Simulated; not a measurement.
# F11Hf2AuNaIr, r2SCAN: a self-consistent calculation at fixed positions

Program: an electronic-structure code (development build), plane waves with its own PAW datasets. The cell is a crystal's, with a point defect. It was generated, and needn't be a real material.

## Input

Lengths are in Å, energies in eV and positions fractional. Keys for the starting density, mixing and convergence are left out.

```yaml
crystal:
  lattice:
    - [4.599381, 3.281757, -0.049351]
    - [4.662385, -3.366629, 0.040984]
    - [3.468352, 0.061125, -7.207944]
  atoms:
    - { symbol: F, position: [0.266991, 0.291574, 0.876862] }
    - { symbol: F, position: [0.726062, 0.752332, 0.109145] }
    - { symbol: Hf, position: [0.514256, 0.508543, 0.768701] }
    - { symbol: Hf, position: [0.489517, 0.512298, 0.225657] }
    - { symbol: Au, position: [0.992409, 0.01226, 0.503138] }
    - { symbol: F, position: [0.513832, 0.498301, 0.488307] }
    - { symbol: F, position: [0.231647, 0.805949, 0.687073] }
    - { symbol: F, position: [0.201479, 0.772798, 0.303419] }
    - { symbol: F, position: [0.758651, 0.212746, 0.321477] }
    - { symbol: F, position: [0.803762, 0.249974, 0.688494] }
    - { symbol: F, position: [0.345997, 0.693202, 0.986841] }
    - { symbol: F, position: [0.682535, 0.338054, 0.991569] }
    - { symbol: Na, position: [0.029235, 0.015954, 0.986688] }
    - { symbol: F, position: [0.248285, 0.266724, 0.347224] }
    - { symbol: F, position: [0.753976, 0.740455, 0.660459] }
    - { symbol: Ir, position: [0.299224, 0.178113, 0.115288] }
kpoints:
  mp_grid: { grid: [4, 4, 3], shift: [0.0, 0.0, 0.5] }
magnetization:
  spin_polarized: false
scf:
  occupations: { method: methfessel_paxton, width: 0.0131 }
  lower_state_search: "off"
hamiltonian:
  pseudopotentials: { kind: paw }
  xc: r2scan
basis:
  ecutwfc: 500
```

## Result

- Free energy: -66981.2188 eV per cell, -4186.3262 eV per atom (its zero depends on the PAW datasets)
- Energy extrapolated to zero smearing: -66981.2188 eV per cell
- Valence electrons: 174
- k-points at the start of the run: 26
- Spin: not polarised

Electrons near each atom are the smooth valence density's integral over a sphere (radii in Å: F 0.96, Hf 1.40, Au 1.40, Na 1.40, Ir 1.40). The spheres may overlap, only waves up to 11 Å⁻¹ are summed, and the values aren't ionic charges.

| Atom | Electrons |
|---|---|
| F 1 | 6.93 |
| F 2 | 6.76 |
| Hf 3 | 24.61 |
| Hf 4 | 24.46 |
| Au 5 | 17.96 |
| F 6 | 6.77 |
| F 7 | 6.78 |
| F 8 | 6.84 |
| F 9 | 6.79 |
| F 10 | 6.85 |
| F 11 | 6.82 |
| F 12 | 6.81 |
| Na 13 | 8.51 |
| F 14 | 6.86 |
| F 15 | 6.80 |
| Ir 16 | 16.29 |

Long-wave Fourier components of the smooth valence density, as its integral over the cell times exp(-iG·r), in electrons:

| h k l | d, Å | Re | Im |
|---|---|---|---|
| 0 0 1 | 7.203 | 7.84 | -7.94 |
| 0 1 0 | 5.271 | -24.2 | -11.1 |
| 1 0 0 | 5.127 | -33.4 | -12.2 |
| 1 0 1 | 4.895 | -33.6 | -7.51 |
| 0 1 1 | 4.885 | -20.0 | -10.4 |
| 1 1 1 | 4.572 | -11.9 | 5.23 |
| 1 1 0 | 4.170 | 67.8 | -9.88 |
| 0 1 -1 | 3.817 | -1.05 | -1.71 |
| 1 0 -1 | 3.704 | -5.43 | -14.3 |
| 1 1 2 | 3.611 | -21.3 | 12.0 |
| 0 0 2 | 3.601 | -17.2 | -9.68 |
| 1 0 2 | 3.451 | 49.8 | 3.22 |
| 0 1 2 | 3.403 | 55.2 | -11.1 |
| 1 -1 0 | 3.323 | 64.5 | -4.66 |

This state isn't known to be the ground state.
